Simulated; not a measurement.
# Bi2Na6, r2SCAN: a self-consistent calculation at fixed positions

Program: an electronic-structure code (development build), plane waves with its own PAW datasets. The cell is strained, with displaced atoms. It was generated, and needn't be a real material.

## Input

Lengths are in Å, energies in eV and positions fractional. Keys for the starting density, mixing and convergence are left out.

```yaml
crystal:
  lattice:
    - [5.583882, -0.08452, -0.031919]
    - [-2.865137, 4.716957, -0.025618]
    - [-0.056568, -0.085084, 9.796747]
  atoms:
    - { symbol: Bi, position: [0.316706, 0.6497, 0.244852] }
    - { symbol: Bi, position: [0.652734, 0.331927, 0.760917] }
    - { symbol: Na, position: [0.006656, 0.99775, 0.248756] }
    - { symbol: Na, position: [0.988104, 0.986279, 0.739388] }
    - { symbol: Na, position: [0.301554, 0.650918, 0.578976] }
    - { symbol: Na, position: [0.696124, 0.362434, 0.099431] }
    - { symbol: Na, position: [0.329977, 0.663823, 0.918597] }
    - { symbol: Na, position: [0.680073, 0.330634, 0.415454] }
kpoints:
  mp_grid: { grid: [4, 4, 2], shift: [0.5, 0.0, 0.5] }
magnetization:
  spin_polarized: false
scf:
  occupations: { method: fermi_dirac }
  lower_state_search: "off"
hamiltonian:
  pseudopotentials: { kind: paw }
  xc: r2scan
basis:
  ecutwfc: 500
```

## Result

- Free energy: -33757.7361 eV per cell, -4219.7170 eV per atom (its zero depends on the PAW datasets)
- Energy extrapolated to zero smearing: -33757.7358 eV per cell
- Valence electrons: 84
- k-points at the start of the run: 16
- Spin: not polarised

Electrons near each atom are the smooth valence density's integral over a sphere (radii in Å: Bi 1.40, Na 1.40). The spheres may overlap, only waves up to 11 Å⁻¹ are summed, and the values aren't ionic charges.

| Atom | Electrons |
|---|---|
| Bi 1 | 12.95 |
| Bi 2 | 12.92 |
| Na 3 | 8.26 |
| Na 4 | 8.26 |
| Na 5 | 8.20 |
| Na 6 | 8.22 |
| Na 7 | 8.21 |
| Na 8 | 8.20 |

Long-wave Fourier components of the smooth valence density, as the integral over the cell of the density times exp(-iG·r), in electrons:

| h k l | d, Å | Re | Im |
|---|---|---|---|
| 0 0 1 | 9.795 | 0.43 | -1.10 |
| 0 0 2 | 4.897 | -24.4 | -0.75 |
| 1 -1 0 | 4.859 | -12.3 | -0.93 |
| 1 0 0 | 4.728 | -7.98 | -0.68 |
| 0 1 0 | 4.673 | -14.2 | 0.31 |
| 1 -1 -1 | 4.354 | -5.76 | -1.33 |
| 1 -1 1 | 4.351 | 6.48 | 1.17 |
| 1 0 -1 | 4.290 | 4.23 | 2.31 |
| 0 1 -1 | 4.247 | -6.23 | -0.87 |
| 1 0 1 | 4.226 | -6.69 | -1.00 |
| 0 1 1 | 4.188 | 3.45 | 2.58 |
| 1 -1 -2 | 3.451 | -13.1 | 3.40 |
| 1 -1 2 | 3.447 | -12.3 | 1.21 |
| 1 0 -2 | 3.434 | -9.21 | 1.94 |

This state isn't known to be the ground state.
